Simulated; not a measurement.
# F2Pd4, a composed functional: a self-consistent calculation at fixed positions

Program: an electronic-structure code (development build), plane waves with its own PAW datasets. The cell is a known structure type with other elements put in, at an estimated volume. It was generated, and needn't be a real material.

## Input

Lengths are in Å, energies in eV and positions fractional. Keys for the starting density, mixing and convergence are left out.

```yaml
crystal:
  lattice:
    - [0.0, 3.30645216, 3.30645216]
    - [3.30645216, 0.0, 3.30645216]
    - [3.30645216, 3.30645216, 0.0]
  atoms:
    - { symbol: F, position: [0.0, 0.0, 0.0] }
    - { symbol: F, position: [0.25, 0.25, 0.25] }
    - { symbol: Pd, position: [0.625, 0.625, 0.625], spin: 1.0 }
    - { symbol: Pd, position: [0.125, 0.625, 0.625], spin: 1.0 }
    - { symbol: Pd, position: [0.625, 0.625, 0.125], spin: 1.0 }
    - { symbol: Pd, position: [0.625, 0.125, 0.625], spin: 1.0 }
kpoints:
  mp_grid: { grid: [5, 5, 5], shift: [0, 0, 0] }
magnetization:
  spin_polarized: true
scf:
  occupations: { method: cold, width: 0.0878 }
hamiltonian:
  pseudopotentials: { kind: paw }
  xc:
    exchange: pbe
    correlation: pbe
    exx: { coeff: 0.381, omega: 0.247 }
basis:
  ecutwfc: 420
```

## Result

- Free energy: -29511.6872 eV per cell, -4918.6145 eV per atom (its zero depends on the PAW datasets)
- Energy extrapolated to zero smearing: -29511.6870 eV per cell
- Valence electrons: 86
- k-points at the start of the run: 10
- Spin: collinear, with every site's spin moment under 0.01 μB

Electrons near each atom are the smooth valence density's integral over a sphere (radii in Å: F 0.96, Pd 1.40). The spheres may overlap, only waves up to 11 Å⁻¹ are summed, and the values aren't ionic charges.

| Atom | Electrons |
|---|---|
| F 1 | 6.65 |
| F 2 | 6.65 |
| Pd 3 | 18.03 |
| Pd 4 | 18.03 |
| Pd 5 | 18.03 |
| Pd 6 | 18.03 |

Long-wave Fourier components of the smooth valence density, as its integral over the cell times exp(-iG·r), in electrons:

| h k l | d, Å | Re | Im |
|---|---|---|---|
| 0 0 1 | 3.818 | -13.1 | 13.1 |
| 0 1 0 | 3.818 | -13.1 | 13.1 |
| 1 0 0 | 3.818 | -13.1 | 13.1 |
| 1 1 1 | 3.818 | -13.1 | -13.1 |
| 0 1 -1 | 2.338 | 9.36 | 0.00 |
| 1 0 -1 | 2.338 | 9.36 | 0.00 |
| 1 1 2 | 2.338 | 9.36 | 0.00 |
| 1 -1 0 | 2.338 | 9.36 | 0.00 |
| 1 2 1 | 2.338 | 9.36 | 0.00 |
| 2 1 1 | 2.338 | 9.36 | 0.00 |
| 0 1 2 | 1.994 | 14.5 | 14.5 |
| 0 2 1 | 1.994 | 14.5 | 14.5 |
| 1 0 2 | 1.994 | 14.5 | 14.5 |
| 1 1 -1 | 1.994 | 14.5 | -14.5 |

This state isn't known to be the ground state.
